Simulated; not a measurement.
# Ca4C6Li2H2, PBE: a self-consistent calculation at fixed positions

Program: an electronic-structure code (development build), plane waves with its own PAW datasets. The cell is strained, with displaced atoms. It was generated, and needn't be a real material.

## Input

Lengths are in Å, energies in eV and positions fractional. Keys for the starting density, mixing and convergence are left out.

```yaml
crystal:
  lattice:
    - [6.944385, 0.005113, -0.05326]
    - [0.005113, 6.940151, 0.041928]
    - [-0.029284, 0.023053, 3.787579]
  atoms:
    - { symbol: Ca, position: [0.180272, 0.658446, 0.468857] }
    - { symbol: Ca, position: [0.307397, 0.151834, 0.471959] }
    - { symbol: Ca, position: [0.805366, 0.32288, 0.513937] }
    - { symbol: Ca, position: [0.677323, 0.784916, 0.427812] }
    - { symbol: C, position: [0.62736, 0.130387, 0.957594] }
    - { symbol: C, position: [0.846683, 0.66665, 0.035151] }
    - { symbol: C, position: [0.367314, 0.852479, 0.994959] }
    - { symbol: C, position: [0.146744, 0.369724, 0.06581] }
    - { symbol: C, position: [0.995998, 0.491914, 0.980521] }
    - { symbol: C, position: [0.499859, 0.999831, 0.9979] }
    - { symbol: Li, position: [0.001641, 0.013538, 0.011171] }
    - { symbol: Li, position: [0.493992, 0.479696, 0.003922] }
    - { symbol: H, position: [0.983659, 0.00089, 0.537491] }
    - { symbol: H, position: [0.496715, 0.506093, 0.483001] }
kpoints:
  mp_grid: { grid: [3, 3, 5], shift: [0.5, 0.5, 0.5] }
magnetization:
  spin_polarized: false
scf:
  occupations: { method: fermi_dirac }
  lower_state_search: "off"
hamiltonian:
  pseudopotentials: { kind: paw }
  xc: pbe
basis:
  ecutwfc: 420
```

## Result

- Free energy: -9215.0952 eV per cell, -658.2211 eV per atom (its zero depends on the PAW datasets)
- Energy extrapolated to zero smearing: -9215.0945 eV per cell
- Valence electrons: 72
- k-points at the start of the run: 23
- Spin: not polarised

Electrons near each atom are the smooth valence density's integral over a sphere (radii in Å: Ca 1.40, C 1.06, Li 1.40, H 0.66). The spheres may overlap, only waves up to 11 Å⁻¹ are summed, and the values aren't ionic charges.

| Atom | Electrons |
|---|---|
| Ca 1 | 8.54 |
| Ca 2 | 8.56 |
| Ca 3 | 8.53 |
| Ca 4 | 8.74 |
| C 5 | 4.22 |
| C 6 | 3.71 |
| C 7 | 4.01 |
| C 8 | 4.01 |
| C 9 | 4.18 |
| C 10 | 4.72 |
| Li 11 | 2.75 |
| Li 12 | 2.79 |
| H 13 | 0.65 |
| H 14 | 0.66 |

Long-wave Fourier components of the smooth valence density, as its integral over the cell times exp(-iG·r), in electrons:

| h k l | d, Å | Re | Im |
|---|---|---|---|
| 1 0 0 | 6.944 | -1.03 | 0.04 |
| 0 1 0 | 6.940 | -1.21 | 1.05 |
| 1 1 0 | 4.912 | -11.3 | -2.13 |
| 1 -1 0 | 4.905 | -9.58 | -0.66 |
| 0 0 1 | 3.787 | -6.14 | -5.55 |
| 2 0 0 | 3.472 | -8.86 | -1.29 |
| 0 2 0 | 3.470 | -6.18 | -3.43 |
| 1 0 -1 | 3.346 | 0.31 | 0.23 |
| 0 1 1 | 3.341 | 5.19 | 0.86 |
| 0 1 -1 | 3.307 | -1.67 | -0.65 |
| 1 0 1 | 3.303 | -1.83 | 0.52 |
| 2 1 0 | 3.107 | 8.36 | 2.16 |
| 1 2 0 | 3.106 | -8.33 | -4.51 |
| 2 -1 0 | 3.103 | -5.60 | 2.06 |

This state isn't known to be the ground state.
